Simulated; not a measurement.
# Ag2La2Sb4, a composed functional: a self-consistent calculation at fixed positions

Program: an electronic-structure code (development build), plane waves with its own PAW datasets. The cell matches entry 1509437 of the Crystallography Open Database, at 0.973 times its volume per atom.

## Input

Lengths are in Å, energies in eV and positions fractional. Keys for the starting density, mixing and convergence are left out.

```yaml
crystal:
  lattice:
    - [4.319658, 0.0, 0.0]
    - [0.0, 4.319658, 0.0]
    - [0.0, 0.0, 10.689642]
  atoms:
    - { symbol: Ag, position: [0.75, 0.25, 0.0] }
    - { symbol: Ag, position: [0.25, 0.75, 0.0] }
    - { symbol: La, position: [0.25, 0.25, 0.7651] }
    - { symbol: La, position: [0.75, 0.75, 0.2349] }
    - { symbol: Sb, position: [0.25, 0.25, 0.322] }
    - { symbol: Sb, position: [0.75, 0.75, 0.678] }
    - { symbol: Sb, position: [0.75, 0.25, 0.5] }
    - { symbol: Sb, position: [0.25, 0.75, 0.5] }
kpoints:
  mp_grid: { grid: [4, 4, 2], shift: [0.0, 0.0, 0.5] }
magnetization:
  spin_polarized: false
scf:
  occupations: { method: fermi_dirac }
  lower_state_search: "off"
hamiltonian:
  pseudopotentials: { kind: paw }
  xc: { exchange: pbe, correlation: pbe }
basis:
  ecutwfc: 420
```

## Result

- Free energy: -53618.5799 eV per cell, -6702.3225 eV per atom (its zero depends on the PAW datasets)
- Energy extrapolated to zero smearing: -53618.4840 eV per cell
- Valence electrons: 120
- k-points at the start of the run: 6
- Spin: not polarised

Electrons near each atom are the smooth valence density's integral over a sphere (radii in Å: Ag 1.40, La 1.40, Sb 1.40). The spheres may overlap, only waves up to 11 Å⁻¹ are summed, and the values aren't ionic charges.

| Atom | Electrons |
|---|---|
| Ag 1 | 17.97 |
| Ag 2 | 17.97 |
| La 3 | 8.27 |
| La 4 | 8.27 |
| Sb 5 | 13.36 |
| Sb 6 | 13.36 |
| Sb 7 | 13.30 |
| Sb 8 | 13.30 |

Long-wave Fourier components of the smooth valence density, as its integral over the cell times exp(-iG·r), in electrons:

| h k l | d, Å | Re | Im |
|---|---|---|---|
| 0 0 1 | 10.690 | -2.35 | 0.00 |
| 0 0 2 | 5.345 | 27.3 | 0.00 |
| 0 1 1 | 4.005 | -7.80 | 0.00 |
| 0 1 -1 | 4.005 | 7.80 | 0.00 |
| 1 0 1 | 4.005 | -7.80 | 0.00 |
| 1 0 -1 | 4.005 | 7.80 | 0.00 |
| 0 0 3 | 3.563 | 25.1 | 0.00 |
| 0 1 2 | 3.360 | 16.9 | 0.00 |
| 0 1 -2 | 3.360 | -16.9 | 0.00 |
| 1 0 2 | 3.360 | 16.9 | 0.00 |
| 1 0 -2 | 3.360 | -16.9 | 0.00 |
| 1 1 0 | 3.054 | 17.4 | 0.00 |
| 1 -1 0 | 3.054 | -17.4 | 0.00 |
| 1 1 1 | 2.937 | 14.3 | 0.00 |

This state isn't known to be the ground state.
